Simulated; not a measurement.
# Ag4O4Rb4Mo, a composed functional: a self-consistent calculation at fixed positions

Program: an electronic-structure code (development build), plane waves with its own PAW datasets. The cell is a crystal's, with a point defect. It was generated, and needn't be a real material.

## Input

Lengths are in Å, energies in eV and positions fractional. Keys for the starting density, mixing and convergence are left out.

```yaml
crystal:
  lattice:
    - [0.039181, -0.006032, 5.932002]
    - [5.320118, -5.324719, 3.005971]
    - [5.220934, 5.264716, -2.936696]
  atoms:
    - { symbol: Ag, position: [0.173278, 0.993735, 0.324382] }
    - { symbol: Ag, position: [0.09762, 0.712296, 0.005936] }
    - { symbol: Ag, position: [0.889392, 0.978195, 0.706006] }
    - { symbol: Ag, position: [0.875107, 0.300939, 0.01808] }
    - { symbol: O, position: [0.93615, 0.290651, 0.27114] }
    - { symbol: O, position: [0.328392, 0.736287, 0.285509] }
    - { symbol: O, position: [0.027461, 0.710437, 0.690359] }
    - { symbol: O, position: [0.738677, 0.26901, 0.703922] }
    - { symbol: Rb, position: [0.197247, 0.306876, 0.652586] }
    - { symbol: Rb, position: [0.502479, 0.301584, 0.330199] }
    - { symbol: Rb, position: [0.848674, 0.701844, 0.350287] }
    - { symbol: Rb, position: [0.47696, 0.705709, 0.663942] }
    - { symbol: Mo, position: [0.258468, 0.965497, 0.974398] }
kpoints:
  mp_grid: { grid: [4, 3, 3], shift: [0.0, 0.0, 0.0] }
magnetization:
  spin_polarized: false
scf:
  occupations: { method: fermi_dirac }
  lower_state_search: "off"
hamiltonian:
  pseudopotentials: { kind: paw }
  xc: { exchange: { b88: 0.44, rpbe: 0.56 }, correlation: pbe }
basis:
  ecutwfc: 420
```

## Result

- Free energy: -50751.5187 eV per cell, -3903.9630 eV per atom (its zero depends on the PAW datasets)
- Energy extrapolated to zero smearing: -50751.2063 eV per cell
- Valence electrons: 150
- k-points at the start of the run: 19
- Spin: not polarised

Electrons near each atom are the smooth valence density's integral over a sphere (radii in Å: Ag 1.40, O 0.95, Rb 1.40, Mo 1.40). The spheres may overlap, only waves up to 11 Å⁻¹ are summed, and the values aren't ionic charges.

| Atom | Electrons |
|---|---|
| Ag 1 | 18.16 |
| Ag 2 | 18.00 |
| Ag 3 | 18.28 |
| Ag 4 | 18.17 |
| O 5 | 5.57 |
| O 6 | 5.56 |
| O 7 | 5.55 |
| O 8 | 5.47 |
| Rb 9 | 7.48 |
| Rb 10 | 7.49 |
| Rb 11 | 7.52 |
| Rb 12 | 7.51 |
| Mo 13 | 12.44 |

Long-wave Fourier components of the smooth valence density, as its integral over the cell times exp(-iG·r), in electrons:

| h k l | d, Å | Re | Im |
|---|---|---|---|
| 0 1 0 | 7.511 | 24.0 | 6.45 |
| 0 0 1 | 7.426 | 12.3 | 0.12 |
| 0 1 -1 | 5.291 | -0.75 | -2.80 |
| 0 1 1 | 5.270 | -7.93 | 4.10 |
| 1 1 0 | 5.199 | 37.5 | -12.7 |
| 1 1 -1 | 5.178 | 34.7 | -10.9 |
| 1 0 0 | 5.170 | 44.9 | -12.9 |
| 1 0 -1 | 5.140 | 35.3 | -9.25 |
| 0 2 0 | 3.755 | -23.8 | 12.3 |
| 1 2 0 | 3.725 | -8.23 | -10.5 |
| 1 2 -1 | 3.722 | -10.0 | -8.56 |
| 0 0 2 | 3.713 | -9.69 | -0.15 |
| 1 1 1 | 3.702 | -13.7 | -5.73 |
| 1 0 1 | 3.695 | -0.04 | 0.29 |

This state isn't known to be the ground state.
